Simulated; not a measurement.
# N2CH6, BLYP: a self-consistent calculation at fixed positions

Program: an electronic-structure code (development build), plane waves with its own PAW datasets. The system is an isolated atom, molecule or cluster in a periodic box.

## Input

Lengths are in Å, energies in eV and positions fractional. Keys for the starting density, mixing and convergence are left out.

```yaml
crystal:
  lattice:
    - [13.645583, 0.0, 0.0]
    - [0.0, 14.917399, 0.0]
    - [0.0, 0.0, 13.669671]
  atoms:
    - { symbol: "N", position: [0.495260767, 0.550774491, 0.566685503] }
    - { symbol: C, position: [0.511475788, 0.507210735, 0.468267502] }
    - { symbol: "N", position: [0.508913982, 0.410543639, 0.479249646] }
    - { symbol: H, position: [0.422010957, 0.550512226, 0.578732708] }
    - { symbol: H, position: [0.51939803, 0.613968524, 0.55666746] }
    - { symbol: H, position: [0.45124025, 0.527303416, 0.421267292] }
    - { symbol: H, position: [0.577989043, 0.529484234, 0.438863076] }
    - { symbol: H, position: [0.441207962, 0.389269599, 0.453128562] }
    - { symbol: H, position: [0.56152818, 0.386031476, 0.432244333] }
kpoints:
  mp_grid: { grid: [1, 1, 1], shift: [0.0, 0.0, 0.0] }
magnetization:
  spin_polarized: false
scf:
  occupations: { method: fermi_dirac }
  lower_state_search: "off"
hamiltonian:
  pseudopotentials: { kind: paw }
  xc: blyp
basis:
  ecutwfc: 420
```

## Result

- Free energy: -1118.7537 eV per cell, -124.3060 eV per atom (its zero depends on the PAW datasets)
- Energy extrapolated to zero smearing: -1118.7537 eV per cell
- Valence electrons: 20
- k-points at the start of the run: 1
- Spin: not polarised

Electrons near each atom are the smooth valence density's integral over a sphere (radii in Å: N 1.02, C 1.06, H 0.66). The spheres may overlap, only waves up to 11 Å⁻¹ are summed, and the values aren't ionic charges.

| Atom | Electrons |
|---|---|
| N 1 | 5.42 |
| C 2 | 4.80 |
| N 3 | 5.44 |
| H 4 | 0.98 |
| H 5 | 0.99 |
| H 6 | 0.91 |
| H 7 | 0.95 |
| H 8 | 0.93 |
| H 9 | 0.95 |

Long-wave Fourier components of the smooth valence density, as its integral over the cell times exp(-iG·r), in electrons:

| h k l | d, Å | Re | Im |
|---|---|---|---|
| 0 1 0 | 14.917 | -17.9 | -0.94 |
| 0 0 1 | 13.670 | -18.5 | 0.08 |
| 1 0 0 | 13.646 | -19.2 | 0.32 |
| 0 1 1 | 10.078 | 15.0 | 0.94 |
| 0 1 -1 | 10.078 | 17.9 | 1.19 |
| 1 1 0 | 10.069 | 17.4 | 0.64 |
| 1 -1 0 | 10.069 | 16.9 | -1.17 |
| 1 0 1 | 9.657 | 18.0 | -0.47 |
| 1 0 -1 | 9.657 | 17.4 | -0.20 |
| 1 1 1 | 8.107 | -14.9 | -0.56 |
| 1 1 -1 | 8.107 | -17.1 | -0.93 |
| 1 -1 1 | 8.107 | -17.3 | 1.46 |
| 1 -1 -1 | 8.107 | -13.9 | 1.16 |
| 0 2 0 | 7.459 | 12.4 | 0.88 |

This state isn't known to be the ground state.
